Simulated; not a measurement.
# ThAs, PBE: a self-consistent calculation at fixed positions

Program: an electronic-structure code (development build), plane waves with its own PAW datasets. The cell is a known structure type with other elements put in, at an estimated volume. It was generated, and needn't be a real material.

## Input

Lengths are in Å, energies in eV and positions fractional. Keys for the starting density, mixing and convergence are left out.

```yaml
crystal:
  lattice:
    - [0.0, 2.988145, 2.988145]
    - [2.988145, 0.0, 2.988145]
    - [2.988145, 2.988145, 0.0]
  atoms:
    - { symbol: Th, position: [0.5, 0.5, 0.5] }
    - { symbol: As, position: [0.0, 0.0, 0.0] }
kpoints:
  mp_grid: { grid: [5, 5, 5], shift: [0.0, 0.0, 0.0] }
magnetization:
  spin_polarized: false
scf:
  occupations: { method: fermi_dirac }
  lower_state_search: "off"
hamiltonian:
  pseudopotentials: { kind: paw }
  xc: pbe
basis:
  ecutwfc: 420
```

## Result

- Free energy: -18092.6345 eV per cell, -9046.3173 eV per atom (its zero depends on the PAW datasets)
- Energy extrapolated to zero smearing: -18092.6137 eV per cell
- Valence electrons: 27
- k-points at the start of the run: 10
- Spin: not polarised

Electrons near each atom are the smooth valence density's integral over a sphere (radii in Å: Th 1.40, As 1.40). The spheres may overlap, only waves up to 11 Å⁻¹ are summed, and the values aren't ionic charges.

| Atom | Electrons |
|---|---|
| Th 1 | 8.54 |
| As 2 | 14.35 |

Long-wave Fourier components of the smooth valence density, as its integral over the cell times exp(-iG·r), in electrons:

| h k l | d, Å | Re | Im |
|---|---|---|---|
| 0 0 1 | 3.450 | 6.13 | 0.00 |
| 0 1 0 | 3.450 | 6.13 | 0.00 |
| 1 0 0 | 3.450 | 6.13 | 0.00 |
| 1 1 1 | 3.450 | 6.13 | 0.00 |
| 0 1 1 | 2.988 | 13.8 | 0.00 |
| 1 0 1 | 2.988 | 13.8 | 0.00 |
| 1 1 0 | 2.988 | 13.8 | 0.00 |
| 0 1 -1 | 2.113 | 8.90 | 0.00 |
| 1 0 -1 | 2.113 | 8.90 | 0.00 |
| 1 1 2 | 2.113 | 8.90 | 0.00 |
| 1 2 1 | 2.113 | 8.90 | 0.00 |
| 1 -1 0 | 2.113 | 8.90 | 0.00 |
| 2 1 1 | 2.113 | 8.90 | 0.00 |
| 1 1 -1 | 1.802 | 5.78 | 0.00 |

This state isn't known to be the ground state.
